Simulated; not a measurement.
# NaCrSe2, a composed functional: a self-consistent calculation at fixed positions

Program: an electronic-structure code (development build), plane waves with its own PAW datasets. The cell is a known structure type with other elements put in, at an estimated volume. It was generated, and needn't be a real material.

## Input

Lengths are in Å, energies in eV and positions fractional. Keys for the starting density, mixing and convergence are left out.

```yaml
crystal:
  lattice:
    - [3.744954, 0.0, 0.0]
    - [-1.872477, 3.243233, 0.0]
    - [-1.872477, 1.081078, 6.797807]
  atoms:
    - { symbol: Na, position: [0.5, 0.5, 0.5] }
    - { symbol: Cr, position: [0.0, 0.0, 0.0] }
    - { symbol: Se, position: [0.2667, 0.7333, 0.8001] }
    - { symbol: Se, position: [0.7333, 0.2667, 0.1999] }
kpoints:
  mp_grid: { grid: [3, 3, 2], shift: [0, 0, 0] }
magnetization:
  spin_polarized: false
scf:
  occupations: { method: gaussian, width: 0.1363 }
hamiltonian:
  pseudopotentials: { kind: paw }
  xc:
    exchange: pbe
    correlation: pbe
    exx: { coeff: 0.354, omega: 0.326 }
basis:
  ecutwfc: 420
```

## Result

The hybrid ran on the mesh above. Its free energy and density were then corrected to a 6×6×3 mesh, by adding the change that a PBE run showed between the two meshes.

- Free energy: -15806.3155 eV per cell, -3951.5789 eV per atom (its zero depends on the PAW datasets)
- Valence electrons: 55
- k-points at the start of the run: 8
- Spin: not polarised

Electrons near each atom are the smooth valence density's integral over a sphere (radii in Å: Na 1.40, Cr 1.40, Se 1.40). The spheres may overlap, only waves up to 11 Å⁻¹ are summed, and the values aren't ionic charges.

| Atom | Electrons |
|---|---|
| Na 1 | 8.29 |
| Cr 2 | 13.19 |
| Se 3 | 15.13 |
| Se 4 | 15.13 |

Long-wave Fourier components of the smooth valence density, as its integral over the cell times exp(-iG·r), in electrons:

| h k l | d, Å | Re | Im |
|---|---|---|---|
| 0 0 1 | 6.798 | 13.6 | 0.00 |
| 0 0 2 | 3.399 | -2.04 | 0.00 |
| 1 0 0 | 3.203 | 0.48 | 0.00 |
| 1 -1 -1 | 3.203 | 0.45 | 0.00 |
| 0 1 0 | 3.203 | 0.48 | 0.00 |
| 0 1 1 | 3.091 | -5.60 | 0.00 |
| 1 0 -1 | 3.091 | -5.60 | 0.00 |
| 1 -1 0 | 3.091 | -5.61 | 0.00 |
| 0 1 -1 | 2.736 | 33.8 | 0.00 |
| 1 0 1 | 2.736 | 33.8 | 0.00 |
| 1 -1 -2 | 2.736 | 33.7 | 0.00 |
| 0 1 2 | 2.538 | -7.55 | 0.00 |
| 1 0 -2 | 2.538 | -7.55 | 0.00 |
| 1 -1 1 | 2.538 | -7.62 | 0.00 |

This state isn't known to be the ground state.
